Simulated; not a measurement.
# LuO, a composed functional: a self-consistent calculation at fixed positions

Program: an electronic-structure code (development build), plane waves with its own PAW datasets. The cell is a known structure type with other elements put in, at an estimated volume. It was generated, and needn't be a real material.

## Input

Lengths are in Å, energies in eV and positions fractional. Keys for the starting density, mixing and convergence are left out.

```yaml
crystal:
  lattice:
    - [0.0, 2.320347, 2.320347]
    - [2.320347, 0.0, 2.320347]
    - [2.320347, 2.320347, 0.0]
  atoms:
    - { symbol: Lu, position: [0.0, 0.0, 0.0] }
    - { symbol: O, position: [0.5, 0.5, 0.5] }
kpoints:
  mp_grid: { grid: [4, 4, 4], shift: [0, 0, 0] }
magnetization:
  spin_polarized: false
scf:
  occupations: { method: fermi_dirac, width: 0.1314 }
hamiltonian:
  pseudopotentials: { kind: paw }
  xc:
    exchange: pbe
    correlation: pbe
    exx: { coeff: 0.428, omega: 0.143 }
basis:
  ecutwfc: 420
```

## Result

The hybrid ran on the mesh above. Its free energy and density were then corrected to a 7×7×7 mesh, by adding the change that a PBE run showed between the two meshes.

- Free energy: -15301.9127 eV per cell, -7650.9564 eV per atom (its zero depends on the PAW datasets)
- Valence electrons: 31
- k-points at the start of the run: 8
- Spin: not polarised

Electrons near each atom are the smooth valence density's integral over a sphere (radii in Å: Lu 1.40, O 0.95). The spheres may overlap, only waves up to 11 Å⁻¹ are summed, and the values aren't ionic charges.

| Atom | Electrons |
|---|---|
| Lu 1 | 23.20 |
| O 2 | 5.79 |

Long-wave Fourier components of the smooth valence density, as the integral over the cell of the density times exp(-iG·r), in electrons:

| h k l | d, Å | Re | Im |
|---|---|---|---|
| 0 0 1 | 2.679 | 11.9 | 0.00 |
| 0 1 0 | 2.679 | 11.9 | 0.00 |
| 1 0 0 | 2.679 | 11.9 | 0.00 |
| 1 1 1 | 2.679 | 11.9 | 0.00 |
| 0 1 1 | 2.320 | 18.1 | 0.00 |
| 1 0 1 | 2.320 | 18.1 | 0.00 |
| 1 1 0 | 2.320 | 18.1 | 0.00 |
| 0 1 -1 | 1.641 | 12.0 | 0.00 |
| 1 0 -1 | 1.641 | 12.0 | 0.00 |
| 1 1 2 | 1.641 | 12.0 | 0.00 |
| 1 2 1 | 1.641 | 12.0 | 0.00 |
| 1 -1 0 | 1.641 | 12.0 | 0.00 |
| 2 1 1 | 1.641 | 12.0 | 0.00 |
| 0 1 2 | 1.399 | 6.07 | 0.00 |

This state isn't known to be the ground state.
